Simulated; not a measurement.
# NH3, a composed functional: a self-consistent calculation at fixed positions

Program: an electronic-structure code (development build), plane waves with its own PAW datasets. The system is an isolated atom, molecule or cluster in a periodic box.

## Input

Lengths are in Å, energies in eV and positions fractional. Keys for the starting density, mixing and convergence are left out.

```yaml
crystal:
  lattice:
    - [9.23725, 0.0, 0.0]
    - [0.0, 10.159093, 0.0]
    - [0.0, 0.0, 10.060011]
  atoms:
    - { symbol: "N", position: [0.478673271, 0.499666203, 0.525934272] }
    - { symbol: H, position: [0.537058401, 0.579066042, 0.533953319] }
    - { symbol: H, position: [0.530409986, 0.420933958, 0.5749202] }
    - { symbol: H, position: [0.462941599, 0.48189013, 0.4250798] }
kpoints:
  mp_grid: { grid: [1, 1, 1], shift: [0.0, 0.0, 0.0] }
magnetization:
  spin_polarized: false
scf:
  occupations: { method: fermi_dirac }
  lower_state_search: "off"
hamiltonian:
  pseudopotentials: { kind: paw }
  xc: { exchange: { pbe: 0.6, slater: 0.4 }, correlation: lyp }
basis:
  ecutwfc: 420
```

## Result

- Free energy: -424.8243 eV per cell, -106.2061 eV per atom (its zero depends on the PAW datasets)
- Energy extrapolated to zero smearing: -424.8243 eV per cell
- Valence electrons: 8
- k-points at the start of the run: 1
- Spin: not polarised

Electrons near each atom are the smooth valence density's integral over a sphere (radii in Å: N 1.02, H 0.66). The spheres may overlap, only waves up to 11 Å⁻¹ are summed, and the values aren't ionic charges.

| Atom | Electrons |
|---|---|
| N 1 | 5.40 |
| H 2 | 1.04 |
| H 3 | 0.88 |
| H 4 | 0.91 |

Long-wave Fourier components of the smooth valence density, as its integral over the cell times exp(-iG·r), in electrons:

| h k l | d, Å | Re | Im |
|---|---|---|---|
| 0 1 0 | 10.159 | -7.50 | -0.09 |
| 0 0 1 | 10.060 | -7.42 | 1.05 |
| 1 0 0 | 9.237 | -7.45 | -0.60 |
| 0 1 1 | 7.148 | 7.01 | -0.90 |
| 0 1 -1 | 7.148 | 6.94 | 1.01 |
| 1 1 0 | 6.834 | 6.99 | 0.70 |
| 1 -1 0 | 6.834 | 7.02 | 0.52 |
| 1 0 1 | 6.804 | 6.93 | -0.42 |
| 1 0 -1 | 6.804 | 6.92 | 1.54 |
| 1 1 1 | 5.653 | -6.54 | 0.29 |
| 1 1 -1 | 5.653 | -6.45 | -1.53 |
| 1 -1 1 | 5.653 | -6.50 | 0.36 |
| 1 -1 -1 | 5.653 | -6.56 | -1.38 |
| 0 2 0 | 5.080 | 6.22 | 0.16 |

This state isn't known to be the ground state.
